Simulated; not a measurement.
# Se2InTl, PBEsol: a self-consistent calculation at fixed positions

Program: an electronic-structure code (development build), plane waves with its own PAW datasets. The cell is a crystal's, with a point defect. It was generated, and needn't be a real material.

## Input

Lengths are in Å, energies in eV and positions fractional. Keys for the starting density, mixing and convergence are left out.

```yaml
crystal:
  lattice:
    - [2.123438, 3.673299, -0.018866]
    - [-2.136801, 3.681014, -0.008262]
    - [-0.014161, -2.478928, 7.555968]
  atoms:
    - { symbol: Se, position: [0.266394, 0.223668, 0.731625] }
    - { symbol: Se, position: [0.771673, 0.721675, 0.271699] }
    - { symbol: In, position: [0.506409, 0.490142, 0.495551] }
    - { symbol: Tl, position: [0.982389, 0.989913, 0.000332] }
kpoints:
  mp_grid: { grid: [5, 5, 3], shift: [0.0, 0.5, 0.0] }
magnetization:
  spin_polarized: false
scf:
  occupations: { method: fermi_dirac }
  lower_state_search: "off"
hamiltonian:
  pseudopotentials: { kind: paw }
  xc: pbesol
basis:
  ecutwfc: 420
```

## Result

- Free energy: -27670.9159 eV per cell, -6917.7290 eV per atom (its zero depends on the PAW datasets)
- Energy extrapolated to zero smearing: -27670.9026 eV per cell
- Valence electrons: 58
- k-points at the start of the run: 38
- Spin: not polarised

Electrons near each atom are the smooth valence density's integral over a sphere (radii in Å: Se 1.40, In 1.40, Tl 1.40). The spheres may overlap, only waves up to 11 Å⁻¹ are summed, and the values aren't ionic charges.

| Atom | Electrons |
|---|---|
| Se 1 | 14.85 |
| Se 2 | 14.86 |
| In 3 | 11.16 |
| Tl 4 | 11.18 |

Long-wave Fourier components of the smooth valence density, as the integral over the cell of the density times exp(-iG·r), in electrons:

| h k l | d, Å | Re | Im |
|---|---|---|---|
| 0 0 1 | 7.547 | -3.87 | -0.30 |
| 0 0 2 | 3.773 | -6.65 | 0.95 |
| 0 1 0 | 3.644 | -0.56 | -0.04 |
| 1 1 -1 | 3.634 | 2.26 | 1.66 |
| 1 0 0 | 3.628 | -0.06 | 1.20 |
| 0 1 -1 | 3.510 | -6.79 | -3.47 |
| 1 0 -1 | 3.508 | -7.16 | 2.90 |
| 1 1 0 | 3.490 | -7.47 | 0.32 |
| 1 1 -2 | 3.094 | 36.2 | 2.57 |
| 0 1 1 | 3.093 | 36.5 | 4.66 |
| 1 0 1 | 3.074 | 36.3 | -2.17 |
| 1 0 -2 | 2.867 | 4.27 | 0.95 |
| 0 1 -2 | 2.861 | 4.64 | 1.45 |
| 1 1 1 | 2.844 | 2.14 | 0.88 |

This state isn't known to be the ground state.
